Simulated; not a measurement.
# Na4Ag2As2, a composed functional: a self-consistent calculation at fixed positions

Program: an electronic-structure code (development build), plane waves with its own PAW datasets. The cell is strained, with displaced atoms. It was generated, and needn't be a real material.

## Input

Lengths are in Å, energies in eV and positions fractional. Keys for the starting density, mixing and convergence are left out.

```yaml
crystal:
  lattice:
    - [4.485554, 3.734094, 0.01535]
    - [4.505339, -3.757723, 0.007049]
    - [-0.014245, -0.006305, -5.716824]
  atoms:
    - { symbol: Na, position: [0.686801, 0.952388, 0.723272] }
    - { symbol: Na, position: [0.310733, 0.025764, 0.225556] }
    - { symbol: Na, position: [0.957545, 0.69576, 0.270645] }
    - { symbol: Na, position: [0.031185, 0.315767, 0.75587] }
    - { symbol: Ag, position: [0.498544, 0.509642, 0.001869] }
    - { symbol: Ag, position: [0.488689, 0.478186, 0.496905] }
    - { symbol: As, position: [0.204311, 0.78819, 0.765556] }
    - { symbol: As, position: [0.791035, 0.22124, 0.261512] }
kpoints:
  mp_grid: { grid: [3, 3, 3], shift: [0.5, 0.0, 0.5] }
magnetization:
  spin_polarized: false
scf:
  occupations: { method: fermi_dirac }
  lower_state_search: "off"
hamiltonian:
  pseudopotentials: { kind: paw }
  xc: { exchange: { slater: 0.45, b88: 0.55 }, correlation: pbe }
basis:
  ecutwfc: 420
```

## Result

- Free energy: -30546.7523 eV per cell, -3818.3440 eV per atom (its zero depends on the PAW datasets)
- Energy extrapolated to zero smearing: -30546.7518 eV per cell
- Valence electrons: 104
- k-points at the start of the run: 14
- Spin: not polarised

Electrons near each atom are the smooth valence density's integral over a sphere (radii in Å: Na 1.40, Ag 1.40, As 1.40). The spheres may overlap, only waves up to 11 Å⁻¹ are summed, and the values aren't ionic charges.

| Atom | Electrons |
|---|---|
| Na 1 | 8.24 |
| Na 2 | 8.25 |
| Na 3 | 8.25 |
| Na 4 | 8.24 |
| Ag 5 | 18.09 |
| Ag 6 | 18.08 |
| As 7 | 13.99 |
| As 8 | 14.01 |

Long-wave Fourier components of the smooth valence density, as the integral over the cell of the density times exp(-iG·r), in electrons:

| h k l | d, Å | Re | Im |
|---|---|---|---|
| 0 1 0 | 5.771 | -18.2 | -0.16 |
| 1 0 0 | 5.741 | -16.9 | -0.74 |
| 0 0 1 | 5.717 | -0.51 | -0.50 |
| 1 1 0 | 4.495 | 38.3 | 1.39 |
| 0 1 -1 | 4.064 | 13.1 | 2.88 |
| 1 0 -1 | 4.061 | -13.3 | -4.38 |
| 0 1 1 | 4.058 | -12.8 | 3.66 |
| 1 0 1 | 4.041 | 12.2 | -2.63 |
| 1 -1 0 | 3.746 | 4.03 | -0.86 |
| 1 1 -1 | 3.542 | 2.23 | -4.95 |
| 1 1 1 | 3.525 | 0.04 | -7.60 |
| 1 -1 -1 | 3.136 | 16.5 | 0.04 |
| 1 -1 1 | 3.130 | -17.1 | -0.20 |
| 0 2 0 | 2.885 | 8.31 | 5.18 |

This state isn't known to be the ground state.
